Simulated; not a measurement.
# Eu4S3, PBE: a self-consistent calculation at fixed positions

Program: an electronic-structure code (development build), plane waves with its own PAW datasets. The cell is a crystal's, with a point defect. It was generated, and needn't be a real material.

## Input

Lengths are in Å, energies in eV and positions fractional. Keys for the starting density, mixing and convergence are left out.

```yaml
crystal:
  lattice:
    - [-3.090665, 6.091944, 2.987387]
    - [3.131242, -3.089387, 6.10218]
    - [3.099302, 3.051722, -0.002863]
  atoms:
    - { symbol: Eu, position: [0.014241, 0.995049, 0.060099] }
    - { symbol: Eu, position: [0.98947, 0.448119, 0.494905] }
    - { symbol: Eu, position: [0.474363, 0.756022, 0.757469] }
    - { symbol: Eu, position: [0.55802, 0.283944, 0.115982] }
    - { symbol: S, position: [0.222739, 0.340991, 0.804071] }
    - { symbol: S, position: [0.221481, 0.854595, 0.407073] }
    - { symbol: S, position: [0.765118, 0.110313, 0.600205] }
kpoints:
  mp_grid: { grid: [3, 3, 4], shift: [0.5, 0.5, 0.5] }
magnetization:
  spin_polarized: false
scf:
  occupations: { method: fermi_dirac }
  lower_state_search: "off"
hamiltonian:
  pseudopotentials: { kind: paw }
  xc: pbe
basis:
  ecutwfc: 420
```

## Result

- Free energy: -37755.7383 eV per cell, -5393.6769 eV per atom (its zero depends on the PAW datasets)
- Energy extrapolated to zero smearing: -37753.9357 eV per cell
- Valence electrons: 86
- k-points at the start of the run: 18
- Spin: not polarised

Electrons near each atom are the smooth valence density's integral over a sphere (radii in Å: Eu 1.40, S 1.32). The spheres may overlap, only waves up to 11 Å⁻¹ are summed, and the values aren't ionic charges.

| Atom | Electrons |
|---|---|
| Eu 1 | 14.73 |
| Eu 2 | 14.75 |
| Eu 3 | 14.66 |
| Eu 4 | 14.68 |
| S 5 | 5.30 |
| S 6 | 5.29 |
| S 7 | 5.36 |

Long-wave Fourier components of the smooth valence density, as its integral over the cell times exp(-iG·r), in electrons:

| h k l | d, Å | Re | Im |
|---|---|---|---|
| 0 1 0 | 7.381 | 2.55 | -7.68 |
| 1 0 0 | 7.028 | 3.46 | -2.45 |
| 1 -1 0 | 5.665 | -6.87 | 5.43 |
| 1 1 0 | 4.661 | 12.5 | -5.11 |
| 0 0 1 | 4.170 | 3.54 | 3.14 |
| 1 0 1 | 4.139 | -6.86 | -8.65 |
| 0 1 1 | 3.732 | 1.97 | -8.59 |
| 1 -1 1 | 3.693 | 0.10 | -13.7 |
| 0 2 0 | 3.690 | -3.02 | 16.2 |
| 1 -2 0 | 3.562 | 31.6 | -2.42 |
| 0 1 -1 | 3.538 | 26.9 | -1.97 |
| 1 1 1 | 3.533 | 32.4 | 0.16 |
| 2 0 0 | 3.514 | 30.3 | -6.08 |
| 2 -1 0 | 3.441 | 6.12 | -2.63 |

This state isn't known to be the ground state.
